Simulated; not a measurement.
# Rh3In3Tm3, PBE: a self-consistent calculation at fixed positions

Program: an electronic-structure code (development build), plane waves with its own PAW datasets. The cell is strained, with displaced atoms. It was generated, and needn't be a real material.

## Input

Lengths are in Å, energies in eV and positions fractional. Keys for the starting density, mixing and convergence are left out.

```yaml
crystal:
  lattice:
    - [3.584332, 6.489059, -0.162037]
    - [-3.497411, 6.438874, -0.308838]
    - [0.074753, -0.138435, 3.667162]
  atoms:
    - { symbol: Rh, position: [0.000313, 0.993626, 0.507919] }
    - { symbol: In, position: [0.729813, 0.257765, 7.2e-05] }
    - { symbol: In, position: [0.26236, 0.003624, 0.995481] }
    - { symbol: In, position: [0.996259, 0.73945, 0.000711] }
    - { symbol: Tm, position: [0.40286, 0.599831, 0.49854] }
    - { symbol: Tm, position: [0.603602, 0.995024, 0.504028] }
    - { symbol: Tm, position: [0.001913, 0.407263, 0.488352] }
    - { symbol: Rh, position: [0.325752, 0.340351, 0.991444] }
    - { symbol: Rh, position: [0.664751, 0.661618, 0.998397] }
kpoints:
  mp_grid: { grid: [3, 3, 5], shift: [0.0, 0.0, 0.0] }
magnetization:
  spin_polarized: false
scf:
  occupations: { method: fermi_dirac }
  lower_state_search: "off"
hamiltonian:
  pseudopotentials: { kind: paw }
  xc: pbe
basis:
  ecutwfc: 420
```

## Result

- Free energy: -74740.5280 eV per cell, -8304.5031 eV per atom (its zero depends on the PAW datasets)
- Energy extrapolated to zero smearing: -74739.9801 eV per cell
- Valence electrons: 159
- k-points at the start of the run: 23
- Spin: not polarised

Electrons near each atom are the smooth valence density's integral over a sphere (radii in Å: Rh 1.40, In 1.40, Tm 1.40). The spheres may overlap, only waves up to 11 Å⁻¹ are summed, and the values aren't ionic charges.

| Atom | Electrons |
|---|---|
| Rh 1 | 16.57 |
| In 2 | 11.80 |
| In 3 | 11.79 |
| In 4 | 11.87 |
| Tm 5 | 21.08 |
| Tm 6 | 21.08 |
| Tm 7 | 21.08 |
| Rh 8 | 16.44 |
| Rh 9 | 16.43 |

Long-wave Fourier components of the smooth valence density, as its integral over the cell times exp(-iG·r), in electrons:

| h k l | d, Å | Re | Im |
|---|---|---|---|
| 1 1 0 | 6.450 | -3.98 | 1.63 |
| 1 0 0 | 6.247 | -3.32 | 0.17 |
| 0 1 0 | 6.163 | -4.42 | 1.85 |
| 2 1 0 | 3.701 | 1.64 | -15.0 |
| 0 0 1 | 3.657 | -13.5 | 0.63 |
| 1 2 0 | 3.649 | 6.20 | 18.6 |
| 1 -1 0 | 3.538 | 5.15 | 18.4 |
| 1 1 -1 | 3.288 | -4.22 | -1.21 |
| 0 1 -1 | 3.250 | -5.79 | -3.67 |
| 2 2 0 | 3.225 | 19.9 | 0.56 |
| 1 0 1 | 3.157 | -5.48 | -1.69 |
| 1 0 -1 | 3.155 | -6.11 | 0.72 |
| 2 0 0 | 3.123 | 17.8 | -1.94 |
| 1 1 1 | 3.084 | -5.99 | 0.21 |

This state isn't known to be the ground state.
